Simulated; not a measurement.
# Au4B4Cl2, a composed functional: a self-consistent calculation at fixed positions

Program: an electronic-structure code (development build), plane waves with its own PAW datasets. The cell is a known structure type with other elements put in, at an estimated volume, with no exact symmetry. It was generated, and needn't be a real material.

## Input

Lengths are in Å, energies in eV and positions fractional. Keys for the starting density, mixing and convergence are left out.

```yaml
crystal:
  lattice:
    - [0.0734614, 5.07416681, 3.11898915]
    - [0.0048613, -5.06453521, 3.10350236]
    - [5.74463754, 0.03536371, -3.03748457]
  atoms:
    - { symbol: Au, position: [0.734198, 0.491907, 0.976148] }
    - { symbol: Au, position: [0.994027, 0.775155, 0.531536] }
    - { symbol: Au, position: [0.266833, 0.513215, 0.013261] }
    - { symbol: Au, position: [0.000551, 0.316566, 0.526857] }
    - { symbol: B, position: [0.711602, 0.793777, 0.253043] }
    - { symbol: B, position: [0.065949, 0.505504, 0.265247] }
    - { symbol: B, position: [0.281412, 0.205305, 0.733566] }
    - { symbol: B, position: [0.922889, 0.544742, 0.771238] }
    - { symbol: Cl, position: [0.357682, 0.164894, 0.259959] }
    - { symbol: Cl, position: [0.631084, 0.851249, 0.727944] }
kpoints:
  mp_grid: { grid: [4, 4, 3], shift: [0.5, 0.5, 0.5] }
magnetization:
  spin_polarized: false
scf:
  occupations: { method: cold, width: 0.0286 }
  lower_state_search: "off"
hamiltonian:
  pseudopotentials: { kind: paw }
  xc: { exchange: { rpbe: 0.28, pbe: 0.72 }, correlation: lyp }
basis:
  ecutwfc: 420
```

## Result

- Free energy: -55335.6031 eV per cell, -5533.5603 eV per atom (its zero depends on the PAW datasets)
- Energy extrapolated to zero smearing: -55335.6031 eV per cell
- Valence electrons: 102
- k-points at the start of the run: 24
- Spin: not polarised

Electrons near each atom are the smooth valence density's integral over a sphere (radii in Å: Au 1.40, B 1.15, Cl 1.28). The spheres may overlap, only waves up to 11 Å⁻¹ are summed, and the values aren't ionic charges.

| Atom | Electrons |
|---|---|
| Au 1 | 18.08 |
| Au 2 | 17.99 |
| Au 3 | 17.93 |
| Au 4 | 17.94 |
| B 5 | 2.43 |
| B 6 | 2.47 |
| B 7 | 2.57 |
| B 8 | 2.92 |
| Cl 9 | 6.12 |
| Cl 10 | 6.13 |

Long-wave Fourier components of the smooth valence density, as its integral over the cell times exp(-iG·r), in electrons:

| h k l | d, Å | Re | Im |
|---|---|---|---|
| 0 0 1 | 5.782 | -1.06 | 7.00 |
| 1 -1 0 | 5.069 | 1.00 | -1.36 |
| 1 0 0 | 4.878 | 23.6 | 0.34 |
| 0 1 0 | 4.841 | -31.6 | 1.97 |
| 0 1 -1 | 4.789 | -21.6 | 0.51 |
| 1 0 -1 | 4.773 | -22.9 | -5.83 |
| 1 -1 1 | 3.838 | 1.81 | -0.28 |
| 1 -1 -1 | 3.786 | 5.00 | 1.18 |
| 1 0 1 | 3.163 | -32.9 | 3.78 |
| 0 1 1 | 3.138 | -25.8 | -1.39 |
| 1 1 -1 | 3.111 | 4.03 | -0.39 |
| 0 1 -2 | 3.095 | -30.2 | 2.62 |
| 1 0 -2 | 3.077 | 27.5 | 7.89 |
| 2 -1 0 | 2.896 | 11.7 | -1.61 |

This state isn't known to be the ground state.
